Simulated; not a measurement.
# InAu2Zr, PBE: a self-consistent calculation at fixed positions

Program: an electronic-structure code (development build), plane waves with its own PAW datasets. The cell is a known structure type with other elements put in, then strained and with its atoms displaced. It was generated, and needn't be a real material.

## Input

Lengths are in Å, energies in eV and positions fractional. Keys for the starting density, mixing and convergence are left out.

```yaml
crystal:
  lattice:
    - [0.004432, 3.299793, 3.356611]
    - [3.426954, -0.017884, 3.378927]
    - [3.447192, 3.342347, -0.038122]
  atoms:
    - { symbol: In, position: [0.499047, 0.496921, 0.483741] }
    - { symbol: Au, position: [0.273207, 0.251044, 0.263541] }
    - { symbol: Au, position: [0.740325, 0.743557, 0.774733] }
    - { symbol: Zr, position: [0.012133, 0.982389, 0.029324] }
kpoints:
  mp_grid: { grid: [5, 5, 5], shift: [0.0, 0.0, 0.0] }
magnetization:
  spin_polarized: false
scf:
  occupations: { method: fermi_dirac }
  lower_state_search: "off"
hamiltonian:
  pseudopotentials: { kind: paw }
  xc: pbe
basis:
  ecutwfc: 420
```

## Result

- Free energy: -36081.9633 eV per cell, -9020.4908 eV per atom (its zero depends on the PAW datasets)
- Energy extrapolated to zero smearing: -36081.9291 eV per cell
- Valence electrons: 63
- k-points at the start of the run: 63
- Spin: not polarised

Electrons near each atom are the smooth valence density's integral over a sphere (radii in Å: In 1.40, Au 1.40, Zr 1.40). The spheres may overlap, only waves up to 11 Å⁻¹ are summed, and the values aren't ionic charges.

| Atom | Electrons |
|---|---|
| In 1 | 11.56 |
| Au 2 | 17.97 |
| Au 3 | 17.96 |
| Zr 4 | 9.96 |

Long-wave Fourier components of the smooth valence density, as its integral over the cell times exp(-iG·r), in electrons:

| h k l | d, Å | Re | Im |
|---|---|---|---|
| 0 0 1 | 3.946 | -0.66 | -2.48 |
| 0 1 0 | 3.915 | -2.29 | 0.67 |
| 1 1 1 | 3.886 | 0.96 | -2.68 |
| 1 0 0 | 3.879 | -4.51 | -0.51 |
| 0 1 1 | 3.435 | -10.8 | 3.22 |
| 1 1 0 | 3.386 | -10.6 | 1.11 |
| 1 0 1 | 3.329 | -10.6 | 3.31 |
| 1 0 -1 | 2.417 | 28.7 | 1.32 |
| 1 2 1 | 2.406 | 28.5 | -1.66 |
| 1 1 2 | 2.399 | 27.6 | -4.89 |
| 0 1 -1 | 2.396 | 28.2 | 3.26 |
| 1 -1 0 | 2.382 | 28.2 | -1.94 |
| 2 1 1 | 2.353 | 27.1 | -3.45 |
| 0 1 2 | 2.073 | -2.26 | -1.82 |

This state isn't known to be the ground state.
